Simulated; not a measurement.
# B4Cu2Al2, PBE: a self-consistent calculation at fixed positions

Program: an electronic-structure code (development build), plane waves with its own PAW datasets. The cell is a known structure type with other elements put in, at an estimated volume. It was generated, and needn't be a real material.

## Input

Lengths are in Å, energies in eV and positions fractional. Keys for the starting density, mixing and convergence are left out.

```yaml
crystal:
  lattice:
    - [0.0, 4.465044, 0.0]
    - [4.465044, 0.0, 0.0]
    - [2.232522, 2.232522, -4.341037]
  atoms:
    - { symbol: B, position: [0.375, 0.385, 0.75] }
    - { symbol: B, position: [0.615, 0.125, 0.25] }
    - { symbol: B, position: [0.875, 0.865, 0.75] }
    - { symbol: B, position: [0.135, 0.625, 0.25] }
    - { symbol: Cu, position: [0.0, 0.0, 0.0] }
    - { symbol: Cu, position: [0.75, 0.25, 0.5] }
    - { symbol: Al, position: [0.5, 0.5, 0.0] }
    - { symbol: Al, position: [0.25, 0.75, 0.5] }
kpoints:
  mp_grid: { grid: [5, 5, 4], shift: [0.0, 0.0, 0.0] }
magnetization:
  spin_polarized: false
scf:
  occupations: { method: fermi_dirac }
  lower_state_search: "off"
hamiltonian:
  pseudopotentials: { kind: paw }
  xc: pbe
basis:
  ecutwfc: 420
```

## Result

- Free energy: -14936.6494 eV per cell, -1867.0812 eV per atom (its zero depends on the PAW datasets)
- Energy extrapolated to zero smearing: -14936.5874 eV per cell
- Valence electrons: 56
- k-points at the start of the run: 33
- Spin: not polarised

Electrons near each atom are the smooth valence density's integral over a sphere (radii in Å: B 1.15, Cu 1.40, Al 1.40). The spheres may overlap, only waves up to 11 Å⁻¹ are summed, and the values aren't ionic charges.

| Atom | Electrons |
|---|---|
| B 1 | 3.12 |
| B 2 | 3.12 |
| B 3 | 3.12 |
| B 4 | 3.12 |
| Cu 5 | 19.29 |
| Cu 6 | 19.29 |
| Al 7 | 3.41 |
| Al 8 | 3.41 |

Long-wave Fourier components of the smooth valence density, as its integral over the cell times exp(-iG·r), in electrons:

| h k l | d, Å | Re | Im |
|---|---|---|---|
| 0 1 0 | 3.971 | 14.6 | -14.6 |
| 0 1 1 | 3.971 | 14.6 | 14.6 |
| 1 0 0 | 3.971 | 14.6 | 14.6 |
| 1 0 1 | 3.971 | 14.6 | -14.6 |
| 1 1 0 | 2.553 | 27.0 | 4.27 |
| 1 1 2 | 2.553 | 27.0 | -4.24 |
| 1 -1 1 | 2.553 | 27.0 | 4.25 |
| 1 -1 -1 | 2.553 | 27.0 | -4.25 |
| 0 1 2 | 2.429 | 12.9 | -12.9 |
| 0 1 -1 | 2.429 | 12.9 | 12.9 |
| 1 0 2 | 2.429 | 12.9 | 12.9 |
| 1 0 -1 | 2.429 | 12.9 | -12.9 |
| 0 2 1 | 2.232 | 21.6 | 0.01 |
| 2 0 1 | 2.232 | 21.6 | 0.01 |

This state isn't known to be the ground state.
